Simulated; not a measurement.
# MoKRb2F6, r2SCAN: a self-consistent calculation at fixed positions

Program: an electronic-structure code (development build), plane waves with its own PAW datasets. The cell is strained, with displaced atoms. It was generated, and needn't be a real material.

## Input

Lengths are in Å, energies in eV and positions fractional. Keys for the starting density, mixing and convergence are left out.

```yaml
crystal:
  lattice:
    - [0.072526, 4.390527, 4.357948]
    - [4.545322, -0.049834, 4.480309]
    - [4.504142, 4.471707, -0.008654]
  atoms:
    - { symbol: Mo, position: [0.007816, 0.999652, 0.994705] }
    - { symbol: K, position: [0.491379, 0.515842, 0.489898] }
    - { symbol: Rb, position: [0.254832, 0.24817, 0.246127] }
    - { symbol: Rb, position: [0.759472, 0.749285, 0.756741] }
    - { symbol: F, position: [0.761926, 0.229, 0.234891] }
    - { symbol: F, position: [0.231369, 0.764781, 0.230148] }
    - { symbol: F, position: [0.219298, 0.772733, 0.768633] }
    - { symbol: F, position: [0.757072, 0.239608, 0.778474] }
    - { symbol: F, position: [0.229586, 0.214983, 0.774157] }
    - { symbol: F, position: [0.778979, 0.771925, 0.217633] }
kpoints:
  mp_grid: { grid: [4, 4, 4], shift: [0.0, 0.0, 0.0] }
magnetization:
  spin_polarized: false
scf:
  occupations: { method: fermi_dirac }
  lower_state_search: "off"
hamiltonian:
  pseudopotentials: { kind: paw }
  xc: r2scan
basis:
  ecutwfc: 500
```

## Result

- Free energy: -17934.0995 eV per cell, -1793.4099 eV per atom (its zero depends on the PAW datasets)
- Energy extrapolated to zero smearing: -17933.9045 eV per cell
- Valence electrons: 83
- k-points at the start of the run: 36
- Spin: not polarised

Electrons near each atom are the smooth valence density's integral over a sphere (radii in Å: Mo 1.40, K 1.40, Rb 1.40, F 0.96). The spheres may overlap, only waves up to 11 Å⁻¹ are summed, and the values aren't ionic charges.

| Atom | Electrons |
|---|---|
| Mo 1 | 12.92 |
| K 2 | 8.00 |
| Rb 3 | 7.45 |
| Rb 4 | 7.45 |
| F 5 | 6.73 |
| F 6 | 6.76 |
| F 7 | 6.75 |
| F 8 | 6.74 |
| F 9 | 6.78 |
| F 10 | 6.76 |

Long-wave Fourier components of the smooth valence density, as its integral over the cell times exp(-iG·r), in electrons:

| h k l | d, Å | Re | Im |
|---|---|---|---|
| 0 1 0 | 5.227 | 9.13 | 0.80 |
| 0 0 1 | 5.163 | 9.99 | -0.12 |
| 1 1 1 | 5.149 | 8.65 | -0.09 |
| 1 0 0 | 5.038 | 8.79 | -0.78 |
| 0 1 1 | 4.487 | 17.9 | 0.68 |
| 1 0 1 | 4.455 | 17.9 | 1.75 |
| 1 1 0 | 4.421 | 18.4 | 0.48 |
| 1 2 1 | 3.191 | 12.0 | -2.37 |
| 0 1 -1 | 3.185 | 12.0 | -1.21 |
| 1 1 2 | 3.173 | 11.6 | 0.85 |
| 1 -1 0 | 3.149 | 11.2 | -2.11 |
| 1 0 -1 | 3.110 | 11.5 | -0.50 |
| 2 1 1 | 3.092 | 11.2 | -0.25 |
| 0 2 1 | 2.722 | 0.06 | 1.18 |

This state isn't known to be the ground state.
